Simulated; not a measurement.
# Be4Rh4, r2SCAN0: a self-consistent calculation at fixed positions

Program: an electronic-structure code (development build), plane waves with its own PAW datasets. The cell is a known structure type with other elements put in, at an estimated volume. It was generated, and needn't be a real material.

## Input

Lengths are in Å, energies in eV and positions fractional. Keys for the starting density, mixing and convergence are left out.

```yaml
crystal:
  lattice:
    - [5.87064, 0.0, 0.0]
    - [0.0, 3.904905, 0.0]
    - [0.0, 0.0, 4.763808]
  atoms:
    - { symbol: Be, position: [0.18, 0.25, 0.12] }
    - { symbol: Be, position: [0.32, 0.75, 0.62] }
    - { symbol: Be, position: [0.68, 0.25, 0.38] }
    - { symbol: Be, position: [0.82, 0.75, 0.88] }
    - { symbol: Rh, position: [0.032, 0.25, 0.61] }
    - { symbol: Rh, position: [0.468, 0.75, 0.11] }
    - { symbol: Rh, position: [0.532, 0.25, 0.89] }
    - { symbol: Rh, position: [0.968, 0.75, 0.39] }
kpoints:
  mp_grid: { grid: [2, 3, 3], shift: [0, 0, 0] }
magnetization:
  spin_polarized: false
scf:
  occupations: { method: methfessel_paxton, width: 0.0177 }
hamiltonian:
  pseudopotentials: { kind: paw }
  xc: r2scan0
basis:
  ecutwfc: 500
```

## Result

The hybrid ran on the mesh above. Its free energy and density were then corrected to a 3×5×4 mesh, by adding the change that an r2SCAN run showed between the two meshes.

- Free energy: -26025.0727 eV per cell, -3253.1341 eV per atom (its zero depends on the PAW datasets)
- Valence electrons: 76
- k-points at the start of the run: 8
- Spin: not polarised

Electrons near each atom are the smooth valence density's integral over a sphere (radii in Å: Be 1.31, Rh 1.40). The spheres may overlap, only waves up to 11 Å⁻¹ are summed, and the values aren't ionic charges.

| Atom | Electrons |
|---|---|
| Be 1 | 1.74 |
| Be 2 | 1.74 |
| Be 3 | 1.74 |
| Be 4 | 1.74 |
| Rh 5 | 16.75 |
| Rh 6 | 16.75 |
| Rh 7 | 16.75 |
| Rh 8 | 16.75 |

Long-wave Fourier components of the smooth valence density, as the integral over the cell of the density times exp(-iG·r), in electrons:

| h k l | d, Å | Re | Im |
|---|---|---|---|
| 1 0 1 | 3.699 | -36.6 | 0.00 |
| 1 0 -1 | 3.699 | -36.6 | 0.00 |
| 0 1 1 | 3.020 | 26.1 | 0.00 |
| 0 1 -1 | 3.020 | -26.1 | 0.00 |
| 2 0 0 | 2.935 | 37.4 | 0.00 |
| 1 1 1 | 2.686 | 5.08 | 0.00 |
| 1 1 -1 | 2.686 | 5.08 | 0.00 |
| 1 -1 1 | 2.686 | -5.08 | 0.00 |
| 1 -1 -1 | 2.686 | -5.08 | 0.00 |
| 2 0 1 | 2.499 | 8.25 | 0.00 |
| 2 0 -1 | 2.499 | -8.25 | 0.00 |
| 0 0 2 | 2.382 | 6.70 | 0.00 |
| 2 1 0 | 2.346 | -13.2 | 0.00 |
| 2 -1 0 | 2.346 | 13.2 | 0.00 |

This state isn't known to be the ground state.
